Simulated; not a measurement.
# Gd3NIn, a composed functional: a self-consistent calculation at fixed positions

Program: an electronic-structure code (development build), plane waves with its own PAW datasets. The cell is strained, with displaced atoms. It was generated, and needn't be a real material.

## Input

Lengths are in Å, energies in eV and positions fractional. Keys for the starting density, mixing and convergence are left out.

```yaml
crystal:
  lattice:
    - [4.608503, -0.036878, 0.037868]
    - [-0.036878, 4.71979, -0.038653]
    - [0.037868, -0.038653, 4.771857]
  atoms:
    - { symbol: Gd, position: [0.521513, 0.499974, 0.98463], spin: 7.0 }
    - { symbol: Gd, position: [0.027025, 0.511682, 0.469622], spin: 7.0 }
    - { symbol: Gd, position: [0.516684, 0.035996, 0.560496], spin: 7.0 }
    - { symbol: "N", position: [0.488524, 0.498547, 0.485715] }
    - { symbol: In, position: [0.991964, 0.011315, 0.98264] }
kpoints:
  mp_grid: { grid: [2, 2, 2], shift: [0, 0, 0] }
magnetization:
  spin_polarized: true
scf:
  occupations: { method: fermi_dirac, width: 0.078 }
hamiltonian:
  pseudopotentials: { kind: paw }
  xc:
    exchange: pbe
    correlation: pbe
    exx: { coeff: 0.339, omega: 0.203 }
basis:
  ecutwfc: 420
```

## Result

The hybrid ran on the mesh above. Its free energy and density were then corrected to a 4×4×4 mesh, by adding the change that a PBE run showed between the two meshes.

- Free energy: -33998.4708 eV per cell, -6799.6942 eV per atom (its zero depends on the PAW datasets)
- Valence electrons: 72
- k-points at the start of the run: 8
- Spin: collinear
- Total spin moment of the cell: about 21.7 μB

Electrons near each atom are the smooth valence density's integral over a sphere (radii in Å: Gd 1.40, N 1.02, In 1.40). The spheres may overlap, only waves up to 11 Å⁻¹ are summed, and the values aren't ionic charges. The spin moments are the program's own, from other spheres that don't overlap.

| Atom | Electrons | Spin moment, μB |
|---|---|---|
| Gd 1 | 15.87 | 7.01 |
| Gd 2 | 15.94 | 6.86 |
| Gd 3 | 15.92 | 6.92 |
| N 4 | 5.06 | -0.12 |
| In 5 | 11.68 | -0.08 |

Long-wave Fourier components of the smooth valence density, as its integral over the cell times exp(-iG·r), in electrons:

| h k l | d, Å | Re | Im |
|---|---|---|---|
| 0 0 1 | 4.771 | -6.88 | 4.64 |
| 0 1 0 | 4.719 | -8.37 | -2.90 |
| 1 0 0 | 4.608 | -7.94 | 1.17 |
| 0 1 -1 | 3.382 | 0.48 | -5.42 |
| 1 0 1 | 3.341 | -0.65 | -3.10 |
| 0 1 1 | 3.328 | 2.80 | 7.35 |
| 1 -1 0 | 3.323 | 0.72 | -0.55 |
| 1 0 -1 | 3.288 | 1.38 | 9.00 |
| 1 1 0 | 3.271 | 1.58 | 4.98 |
| 1 -1 1 | 2.756 | 32.0 | -0.81 |
| 1 1 1 | 2.698 | 29.4 | -6.93 |
| 1 -1 -1 | 2.698 | 30.0 | -0.14 |
| 1 1 -1 | 2.698 | 30.6 | -6.53 |
| 0 0 2 | 2.385 | 30.3 | 0.77 |

This state isn't known to be the ground state.
